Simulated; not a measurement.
# Rb2O4Ga2, a composed functional: a self-consistent calculation at fixed positions

Program: an electronic-structure code (development build), plane waves with its own PAW datasets. The cell is a known structure type with other elements put in, at an estimated volume. It was generated, and needn't be a real material.

## Input

Lengths are in Å, energies in eV and positions fractional. Keys for the starting density, mixing and convergence are left out.

```yaml
crystal:
  lattice:
    - [1.819745, 3.151887, 0.0]
    - [-1.819745, 3.151887, 0.0]
    - [0.0, 0.0, 13.828972]
  atoms:
    - { symbol: Rb, position: [0.3333, 0.3334, 0.25] }
    - { symbol: Rb, position: [0.6666, 0.6667, 0.75] }
    - { symbol: O, position: [0.3333, 0.3334, 0.0882] }
    - { symbol: O, position: [0.6666, 0.6667, 0.5882] }
    - { symbol: O, position: [0.3333, 0.3334, 0.4118] }
    - { symbol: O, position: [0.6667, 0.6667, 0.9118] }
    - { symbol: Ga, position: [0.0, 0.0, 0.0] }
    - { symbol: Ga, position: [0.0, 0.0, 0.5] }
kpoints:
  mp_grid: { grid: [3, 3, 1], shift: [0, 0, 0] }
magnetization:
  spin_polarized: false
scf:
  occupations: { method: fermi_dirac }
hamiltonian:
  pseudopotentials: { kind: paw }
  xc:
    exchange: hjs_pbesol
    correlation: pbesol
    exx: { coeff: 0.273, omega: 0.258 }
basis:
  ecutwfc: 420
```

## Result

The hybrid ran on the mesh above. Its free energy and density were then corrected to a 6×6×2 mesh, by adding the change that a PBEsol run showed between the two meshes.

- Free energy: -16226.2484 eV per cell, -2028.2810 eV per atom (its zero depends on the PAW datasets)
- Valence electrons: 68
- k-points at the start of the run: 5
- Spin: not polarised

Electrons near each atom are the smooth valence density's integral over a sphere (radii in Å: Rb 1.40, O 0.95, Ga 1.40). The spheres may overlap, only waves up to 11 Å⁻¹ are summed, and the values aren't ionic charges.

| Atom | Electrons |
|---|---|
| Rb 1 | 7.72 |
| Rb 2 | 7.72 |
| O 3 | 5.51 |
| O 4 | 5.51 |
| O 5 | 5.51 |
| O 6 | 5.51 |
| Ga 7 | 11.30 |
| Ga 8 | 11.30 |

Long-wave Fourier components of the smooth valence density, as the integral over the cell of the density times exp(-iG·r), in electrons:

| h k l | d, Å | Re | Im |
|---|---|---|---|
| 0 0 2 | 6.915 | 19.2 | 0.00 |
| 0 0 4 | 3.457 | 16.8 | 0.00 |
| 0 1 0 | 3.152 | 4.29 | 0.00 |
| 1 0 0 | 3.152 | 4.29 | 0.00 |
| 1 1 0 | 3.152 | 4.29 | 0.00 |
| 0 1 1 | 3.073 | -16.0 | 0.01 |
| 0 1 -1 | 3.073 | 16.0 | -0.01 |
| 1 0 1 | 3.073 | -16.0 | 0.00 |
| 1 0 -1 | 3.073 | 16.0 | 0.00 |
| 1 1 1 | 3.073 | 16.0 | 0.00 |
| 1 1 -1 | 3.073 | -16.0 | 0.00 |
| 0 1 2 | 2.868 | 17.5 | 0.00 |
| 0 1 -2 | 2.868 | 17.5 | 0.00 |
| 1 0 2 | 2.868 | 17.5 | 0.00 |

This state isn't known to be the ground state.
